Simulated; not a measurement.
# Ba2Ti2O6, r2SCAN +U: a self-consistent calculation at fixed positions

Program: an electronic-structure code (development build), plane waves with its own PAW datasets. The cell matches entry 1542140 of the Crystallography Open Database, at 0.989 times its volume per atom.

## Input

Lengths are in Å, energies in eV and positions fractional. Keys for the starting density, mixing and convergence are left out.

```yaml
crystal:
  lattice:
    - [3.98137604, 3.98137604, 0.0]
    - [3.98137604, -3.98137604, 0.0]
    - [0.0, 0.0, 3.98137604]
  atoms:
    - { symbol: Ba, position: [0.0, 0.0, 0.0] }
    - { symbol: Ba, position: [0.5, 0.5, 0.0] }
    - { symbol: Ti, position: [0.0, 0.5, 0.5] }
    - { symbol: Ti, position: [0.5, 0.0, 0.5] }
    - { symbol: O, position: [0.25, 0.75, 0.5] }
    - { symbol: O, position: [0.75, 0.25, 0.5] }
    - { symbol: O, position: [0.25, 0.25, 0.5] }
    - { symbol: O, position: [0.75, 0.75, 0.5] }
    - { symbol: O, position: [0.0, 0.5, 0.0] }
    - { symbol: O, position: [0.5, 0.0, 0.0] }
kpoints:
  mp_grid: { grid: [3, 3, 5], shift: [0.5, 0.5, 0.5] }
magnetization:
  spin_polarized: true
scf:
  occupations: { method: fermi_dirac, width: 0.0337 }
hamiltonian:
  pseudopotentials: { kind: paw }
  xc: r2scan
  hubbard:
    projectors: all-electron-ortho-atomic
    sites: [{ species: Ti, l: d, u_eff: 2.7 }]
basis:
  ecutwfc: 500
```

## Result

- Free energy: -20362.9806 eV per cell, -2036.2981 eV per atom (its zero depends on the PAW datasets)
- Energy extrapolated to zero smearing: -20362.9806 eV per cell
- Valence electrons: 80
- k-points at the start of the run: 9
- Spin: collinear, with every site's spin moment under 0.01 μB

Electrons near each atom are the smooth valence density's integral over a sphere (radii in Å: Ba 1.40, Ti 1.40, O 0.95). The spheres may overlap, only waves up to 11 Å⁻¹ are summed, and the values aren't ionic charges.

| Atom | Electrons |
|---|---|
| Ba 1 | 7.45 |
| Ba 2 | 7.45 |
| Ti 3 | 11.64 |
| Ti 4 | 11.64 |
| O 5 | 5.77 |
| O 6 | 5.77 |
| O 7 | 5.77 |
| O 8 | 5.77 |
| O 9 | 5.77 |
| O 10 | 5.77 |

Long-wave Fourier components of the smooth valence density, as its integral over the cell times exp(-iG·r), in electrons:

| h k l | d, Å | Re | Im |
|---|---|---|---|
| 1 1 0 | 3.981 | -16.9 | 0.00 |
| 0 0 1 | 3.981 | -16.9 | 0.00 |
| 1 -1 0 | 3.981 | -16.9 | 0.00 |
| 0 2 0 | 2.815 | 10.7 | 0.00 |
| 1 1 1 | 2.815 | 10.7 | 0.00 |
| 1 1 -1 | 2.815 | 10.7 | 0.00 |
| 1 -1 1 | 2.815 | 10.7 | 0.00 |
| 1 -1 -1 | 2.815 | 10.7 | 0.00 |
| 2 0 0 | 2.815 | 10.7 | 0.00 |
| 2 0 1 | 2.299 | 14.2 | 0.00 |
| 2 0 -1 | 2.299 | 14.2 | 0.00 |
| 0 2 1 | 2.299 | 14.2 | 0.00 |
| 0 2 -1 | 2.299 | 14.2 | 0.00 |
| 2 2 0 | 1.991 | 29.5 | 0.00 |

This state isn't known to be the ground state.
